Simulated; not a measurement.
# H4As2, a composed functional: a self-consistent calculation at fixed positions

Program: an electronic-structure code (development build), plane waves with its own PAW datasets. The cell is a known structure type with other elements put in, then strained and with its atoms displaced. It was generated, and needn't be a real material.

## Input

Lengths are in Å, energies in eV and positions fractional. Keys for the starting density, mixing and convergence are left out.

```yaml
crystal:
  lattice:
    - [3.341215, 0.011937, -0.001788]
    - [0.011937, 3.395974, -0.022745]
    - [-0.003158, -0.040166, 5.818889]
  atoms:
    - { symbol: H, position: [0.996902, 0.034712, 0.949237] }
    - { symbol: H, position: [0.466688, 0.523291, 0.001399] }
    - { symbol: H, position: [0.480914, 0.033862, 0.651622] }
    - { symbol: H, position: [0.075362, 0.491744, 0.323168] }
    - { symbol: As, position: [0.470922, 0.974338, 0.271676] }
    - { symbol: As, position: [0.005353, 0.479009, 0.749227] }
kpoints:
  mp_grid: { grid: [5, 5, 3], shift: [0.5, 0.0, 0.5] }
magnetization:
  spin_polarized: false
scf:
  occupations: { method: fermi_dirac, width: 0.0208 }
  lower_state_search: "off"
hamiltonian:
  pseudopotentials: { kind: paw }
  xc: { exchange: rpw86, correlation: pbe }
basis:
  ecutwfc: 420
```

## Result

- Free energy: -9836.3191 eV per cell, -1639.3865 eV per atom (its zero depends on the PAW datasets)
- Energy extrapolated to zero smearing: -9836.3178 eV per cell
- Valence electrons: 34
- k-points at the start of the run: 38
- Spin: not polarised

Electrons near each atom are the smooth valence density's integral over a sphere (radii in Å: H 0.66, As 1.40). The spheres may overlap, only waves up to 11 Å⁻¹ are summed, and the values aren't ionic charges.

| Atom | Electrons |
|---|---|
| H 1 | 0.58 |
| H 2 | 0.56 |
| H 3 | 0.55 |
| H 4 | 0.54 |
| As 5 | 13.57 |
| As 6 | 13.63 |

Long-wave Fourier components of the smooth valence density, as its integral over the cell times exp(-iG·r), in electrons:

| h k l | d, Å | Re | Im |
|---|---|---|---|
| 0 0 1 | 5.819 | -1.02 | 0.31 |
| 0 1 0 | 3.396 | -0.09 | 0.06 |
| 1 0 0 | 3.341 | 0.12 | -2.85 |
| 0 1 -1 | 2.950 | -4.40 | 17.9 |
| 0 1 1 | 2.916 | 1.59 | -18.1 |
| 0 0 2 | 2.909 | -18.6 | 2.82 |
| 1 0 -1 | 2.899 | 2.99 | -18.1 |
| 1 0 1 | 2.896 | -0.28 | 18.7 |
| 1 1 0 | 2.390 | -16.2 | -3.46 |
| 1 -1 0 | 2.373 | -16.5 | 1.64 |
| 0 1 -2 | 2.224 | 0.71 | -1.85 |
| 1 1 -1 | 2.219 | 4.13 | 0.48 |
| 1 -1 1 | 2.204 | 1.30 | 0.49 |
| 1 1 1 | 2.203 | 0.79 | -0.20 |

This state isn't known to be the ground state.
